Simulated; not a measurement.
# Ga4Cl8H4, r2SCAN: a self-consistent calculation at fixed positions

Program: an electronic-structure code (development build), plane waves with its own PAW datasets. The cell is a crystal's, with a point defect. It was generated, and needn't be a real material.

## Input

Lengths are in Å, energies in eV and positions fractional. Keys for the starting density, mixing and convergence are left out.

```yaml
crystal:
  lattice:
    - [6.577956, 0.106639, 0.120907]
    - [3.186405, -5.857428, 0.035598]
    - [0.45156, -0.030717, -9.604871]
  atoms:
    - { symbol: Ga, position: [0.318572, 0.738149, 0.424943] }
    - { symbol: Ga, position: [0.936739, 0.738062, 0.07667] }
    - { symbol: Ga, position: [0.675222, 0.260262, 0.577948] }
    - { symbol: Ga, position: [0.069872, 0.262034, 0.92509] }
    - { symbol: Cl, position: [0.981807, 0.771102, 0.411101] }
    - { symbol: Cl, position: [0.26011, 0.768368, 0.08345] }
    - { symbol: Cl, position: [0.041538, 0.223954, 0.581716] }
    - { symbol: Cl, position: [0.737142, 0.217574, 0.916773] }
    - { symbol: Cl, position: [0.434846, 0.636785, 0.642857] }
    - { symbol: Cl, position: [0.934179, 0.633313, 0.856428] }
    - { symbol: Cl, position: [0.577498, 0.359318, 0.357092] }
    - { symbol: H, position: [0.086498, 0.367117, 0.14749] }
    - { symbol: H, position: [0.421598, 0.8728, 0.362828] }
    - { symbol: Cl, position: [0.697081, 0.879727, 0.12902] }
    - { symbol: H, position: [0.591887, 0.113645, 0.634792] }
    - { symbol: H, position: [0.301155, 0.125946, 0.862447] }
kpoints:
  mp_grid: { grid: [3, 3, 2], shift: [0.0, 0.0, 0.5] }
magnetization:
  spin_polarized: false
scf:
  occupations: { method: fermi_dirac, width: 0.1213 }
  lower_state_search: "off"
hamiltonian:
  pseudopotentials: { kind: paw }
  xc: r2scan
basis:
  ecutwfc: 500
```

## Result

- Free energy: -23895.7465 eV per cell, -1493.4842 eV per atom (its zero depends on the PAW datasets)
- Energy extrapolated to zero smearing: -23895.7465 eV per cell
- Valence electrons: 112
- k-points at the start of the run: 9
- Spin: not polarised

Electrons near each atom are the smooth valence density's integral over a sphere (radii in Å: Ga 1.40, Cl 1.28, H 0.66). The spheres may overlap, only waves up to 11 Å⁻¹ are summed, and the values aren't ionic charges.

| Atom | Electrons |
|---|---|
| Ga 1 | 12.45 |
| Ga 2 | 13.92 |
| Ga 3 | 12.32 |
| Ga 4 | 12.03 |
| Cl 5 | 6.28 |
| Cl 6 | 6.22 |
| Cl 7 | 6.20 |
| Cl 8 | 6.19 |
| Cl 9 | 6.29 |
| Cl 10 | 6.30 |
| Cl 11 | 6.28 |
| H 12 | 0.55 |
| H 13 | 0.71 |
| Cl 14 | 8.10 |
| H 15 | 0.74 |
| H 16 | 0.69 |

Long-wave Fourier components of the smooth valence density, as its integral over the cell times exp(-iG·r), in electrons:

| h k l | d, Å | Re | Im |
|---|---|---|---|
| 0 0 1 | 9.611 | 0.47 | 0.14 |
| 0 1 0 | 5.908 | -5.59 | 7.01 |
| 1 0 0 | 5.829 | 13.5 | 5.44 |
| 1 1 0 | 5.664 | 19.1 | 5.39 |
| 0 1 1 | 5.050 | 29.0 | -0.15 |
| 1 0 1 | 5.033 | 21.3 | 7.87 |
| 0 1 -1 | 5.016 | -20.9 | 8.79 |
| 1 1 1 | 4.941 | -19.1 | 2.37 |
| 1 0 -1 | 4.936 | 29.6 | 0.89 |
| 1 1 -1 | 4.820 | -42.0 | 4.00 |
| 0 0 2 | 4.806 | 31.0 | -0.25 |
| 1 0 2 | 3.748 | 22.3 | 3.49 |
| 0 1 2 | 3.742 | 6.46 | -5.75 |
| 1 1 2 | 3.717 | 18.1 | -0.11 |

This state isn't known to be the ground state.
